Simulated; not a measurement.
# Pd3Tl3Pr3, PBE: a self-consistent calculation at fixed positions

Program: an electronic-structure code (development build), plane waves with its own PAW datasets. The cell matches entry 1523610 of the Crystallography Open Database, at 1.001 times its volume per atom.

## Input

Lengths are in Å, energies in eV and positions fractional. Keys for the starting density, mixing and convergence are left out.

```yaml
crystal:
  lattice:
    - [7.84768698, 0.0, 0.0]
    - [-3.92384349, 6.79629301, 0.0]
    - [0.0, 0.0, 3.93184725]
  atoms:
    - { symbol: Pd, position: [0.0, 0.0, 0.5], spin: 1.0 }
    - { symbol: Tl, position: [0.245, 0.0, 0.5] }
    - { symbol: Tl, position: [0.755, 0.755, 0.5] }
    - { symbol: Tl, position: [0.0, 0.245, 0.5] }
    - { symbol: Pd, position: [0.3333, 0.6667, 0.0], spin: 1.0 }
    - { symbol: Pd, position: [0.6667, 0.3333, 0.0], spin: 1.0 }
    - { symbol: Pr, position: [0.585, 0.0, 0.5], spin: 2.0 }
    - { symbol: Pr, position: [0.415, 0.415, 0.5], spin: 2.0 }
    - { symbol: Pr, position: [0.0, 0.585, 0.5], spin: 2.0 }
kpoints:
  mp_grid: { grid: [3, 3, 5], shift: [0.0, 0.0, 0.5] }
magnetization:
  spin_polarized: true
scf:
  occupations: { method: fermi_dirac }
hamiltonian:
  pseudopotentials: { kind: paw }
  xc: pbe
basis:
  ecutwfc: 420
```

## Result

- Free energy: -76032.7461 eV per cell, -8448.0829 eV per atom (its zero depends on the PAW datasets)
- Energy extrapolated to zero smearing: -76032.4238 eV per cell
- Valence electrons: 132
- k-points at the start of the run: 23 (the crystal's symmetry wasn't imposed)
- Spin: collinear
- Total spin moment of the cell: about 7.0 μB

Electrons near each atom are the smooth valence density's integral over a sphere (radii in Å: Pd 1.40, Tl 1.40, Pr 1.40). The spheres may overlap, only waves up to 11 Å⁻¹ are summed, and the values aren't ionic charges. The spin moments are the program's own, from other spheres that don't overlap.

| Atom | Electrons | Spin moment, μB |
|---|---|---|
| Pd 1 | 20.24 | 0.02 |
| Tl 2 | 12.68 | 0.01 |
| Tl 3 | 12.68 | 0.01 |
| Tl 4 | 12.68 | 0.01 |
| Pd 5 | 17.23 | -0.04 |
| Pd 6 | 17.23 | -0.04 |
| Pr 7 | 10.67 | 2.04 |
| Pr 8 | 10.67 | 2.04 |
| Pr 9 | 10.67 | 2.04 |

Long-wave Fourier components of the smooth valence density, as its integral over the cell times exp(-iG·r), in electrons:

| h k l | d, Å | Re | Im |
|---|---|---|---|
| 1 0 0 | 6.796 | 4.18 | 0.00 |
| 1 -1 0 | 6.796 | 4.16 | 0.00 |
| 0 1 0 | 6.796 | 4.18 | 0.00 |
| 0 0 1 | 3.932 | -35.7 | 0.00 |
| 2 -1 0 | 3.924 | 23.9 | 2.56 |
| 1 1 0 | 3.924 | 23.9 | -2.56 |
| 1 -2 0 | 3.924 | 23.9 | -2.56 |
| 1 0 1 | 3.403 | -29.0 | 0.00 |
| 1 0 -1 | 3.403 | -29.0 | 0.00 |
| 1 -1 1 | 3.403 | -29.0 | 0.00 |
| 1 -1 -1 | 3.403 | -29.0 | 0.00 |
| 0 1 1 | 3.403 | -29.0 | 0.00 |
| 0 1 -1 | 3.403 | -29.0 | 0.00 |
| 2 0 0 | 3.398 | 5.21 | 0.00 |

This state isn't known to be the ground state. An open f shell has many self-consistent states, and a run often ends in a higher one.
